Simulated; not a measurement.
# SH2, r2SCAN: a self-consistent calculation at fixed positions

Program: an electronic-structure code (development build), plane waves with its own PAW datasets. The system is an isolated atom, molecule or cluster in a periodic box.

## Input

Lengths are in Å, energies in eV and positions fractional. Keys for the starting density, mixing and convergence are left out.

```yaml
crystal:
  lattice:
    - [12.682959, 0.0, 0.0]
    - [0.0, 13.472465, 0.0]
    - [0.0, 0.0, 13.023364]
  atoms:
    - { symbol: S, position: [0.489851028, 0.467136768, 0.4533777] }
    - { symbol: H, position: [0.534453868, 0.561735552, 0.483851581] }
    - { symbol: H, position: [0.465546132, 0.438264448, 0.5466223] }
kpoints:
  mp_grid: { grid: [1, 1, 1], shift: [0.0, 0.0, 0.0] }
magnetization:
  spin_polarized: false
scf:
  occupations: { method: fermi_dirac, width: 0.0588 }
  lower_state_search: "off"
hamiltonian:
  pseudopotentials: { kind: paw }
  xc: r2scan
basis:
  ecutwfc: 500
```

## Result

- Free energy: -937.8333 eV per cell, -312.6111 eV per atom (its zero depends on the PAW datasets)
- Energy extrapolated to zero smearing: -937.8333 eV per cell
- Valence electrons: 8
- k-points at the start of the run: 1
- Spin: not polarised

Electrons near each atom are the smooth valence density's integral over a sphere (radii in Å: S 1.32, H 0.66). The spheres may overlap, only waves up to 11 Å⁻¹ are summed, and the values aren't ionic charges.

| Atom | Electrons |
|---|---|
| S 1 | 5.56 |
| H 2 | 0.66 |
| H 3 | 0.79 |

Long-wave Fourier components of the smooth valence density, as its integral over the cell times exp(-iG·r), in electrons:

| h k l | d, Å | Re | Im |
|---|---|---|---|
| 0 1 0 | 13.473 | -7.45 | -1.22 |
| 0 0 1 | 13.023 | -7.39 | -1.56 |
| 1 0 0 | 12.683 | -7.57 | -0.37 |
| 0 1 1 | 9.364 | 6.67 | 2.57 |
| 0 1 -1 | 9.364 | 7.11 | -0.36 |
| 1 1 0 | 9.235 | 6.90 | 1.52 |
| 1 -1 0 | 9.235 | 7.21 | -0.80 |
| 1 0 1 | 9.086 | 6.95 | 1.80 |
| 1 0 -1 | 9.086 | 7.05 | -1.13 |
| 1 1 1 | 7.533 | -6.12 | -2.74 |
| 1 1 -1 | 7.533 | -6.63 | 0.01 |
| 1 -1 1 | 7.533 | -6.83 | -0.65 |
| 1 -1 -1 | 7.533 | -6.51 | 2.11 |
| 0 2 0 | 6.736 | 6.00 | 2.10 |

This state isn't known to be the ground state.
